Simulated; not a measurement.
# Sb2B6Ce, PBE: a self-consistent calculation at fixed positions

Program: an electronic-structure code (development build), plane waves with its own PAW datasets. The cell is a known structure type with other elements put in, then strained and with its atoms displaced. It was generated, and needn't be a real material.

## Input

Lengths are in Å, energies in eV and positions fractional. Keys for the starting density, mixing and convergence are left out.

```yaml
crystal:
  lattice:
    - [-0.000203, 0.000536, 3.479684]
    - [3.679172, -4.664406, 1.738909]
    - [3.679062, 4.664159, -1.739338]
  atoms:
    - { symbol: Sb, position: [0.067082, 0.86481, 0.165735] }
    - { symbol: Sb, position: [0.813101, 0.195239, 0.88062] }
    - { symbol: B, position: [0.336569, 0.86307, 0.564068] }
    - { symbol: B, position: [0.644724, 0.11508, 0.457494] }
    - { symbol: B, position: [0.748114, 0.526563, 0.881378] }
    - { symbol: B, position: [0.23275, 0.495046, 0.135093] }
    - { symbol: B, position: [0.545748, 0.846459, 0.873794] }
    - { symbol: B, position: [0.60868, 0.130399, 0.185283] }
    - { symbol: Ce, position: [0.963523, 0.555542, 0.491976] }
kpoints:
  mp_grid: { grid: [6, 3, 3], shift: [0.5, 0.5, 0.5] }
magnetization:
  spin_polarized: false
scf:
  occupations: { method: fermi_dirac }
  lower_state_search: "off"
hamiltonian:
  pseudopotentials: { kind: paw }
  xc: pbe
basis:
  ecutwfc: 420
```

## Result

- Free energy: -20468.3674 eV per cell, -2274.2630 eV per atom (its zero depends on the PAW datasets)
- Energy extrapolated to zero smearing: -20468.2752 eV per cell
- Valence electrons: 60
- k-points at the start of the run: 27
- Spin: not polarised

Electrons near each atom are the smooth valence density's integral over a sphere (radii in Å: Sb 1.40, B 1.15, Ce 1.40). The spheres may overlap, only waves up to 11 Å⁻¹ are summed, and the values aren't ionic charges.

| Atom | Electrons |
|---|---|
| Sb 1 | 13.70 |
| Sb 2 | 13.39 |
| B 3 | 2.74 |
| B 4 | 2.70 |
| B 5 | 2.94 |
| B 6 | 2.77 |
| B 7 | 2.90 |
| B 8 | 3.18 |
| Ce 9 | 9.49 |

Long-wave Fourier components of the smooth valence density, as its integral over the cell times exp(-iG·r), in electrons:

| h k l | d, Å | Re | Im |
|---|---|---|---|
| 0 1 0 | 5.778 | 5.75 | 1.51 |
| 0 0 1 | 5.777 | 8.09 | -3.11 |
| 0 1 -1 | 4.665 | -1.43 | -1.85 |
| 0 1 1 | 3.679 | 18.0 | -8.09 |
| 1 0 0 | 3.261 | 13.0 | 7.42 |
| 1 1 -1 | 3.260 | 5.52 | 1.99 |
| 1 0 -1 | 3.146 | 12.1 | 9.26 |
| 1 1 0 | 3.146 | 11.7 | 4.55 |
| 0 2 0 | 2.889 | -2.51 | -0.22 |
| 0 0 2 | 2.889 | 1.61 | 1.62 |
| 0 2 -1 | 2.865 | -15.2 | 7.42 |
| 0 1 -2 | 2.864 | -18.2 | 0.99 |
| 1 -1 0 | 2.608 | -9.81 | -3.09 |
| 1 0 1 | 2.608 | -5.57 | -0.82 |

This state isn't known to be the ground state.
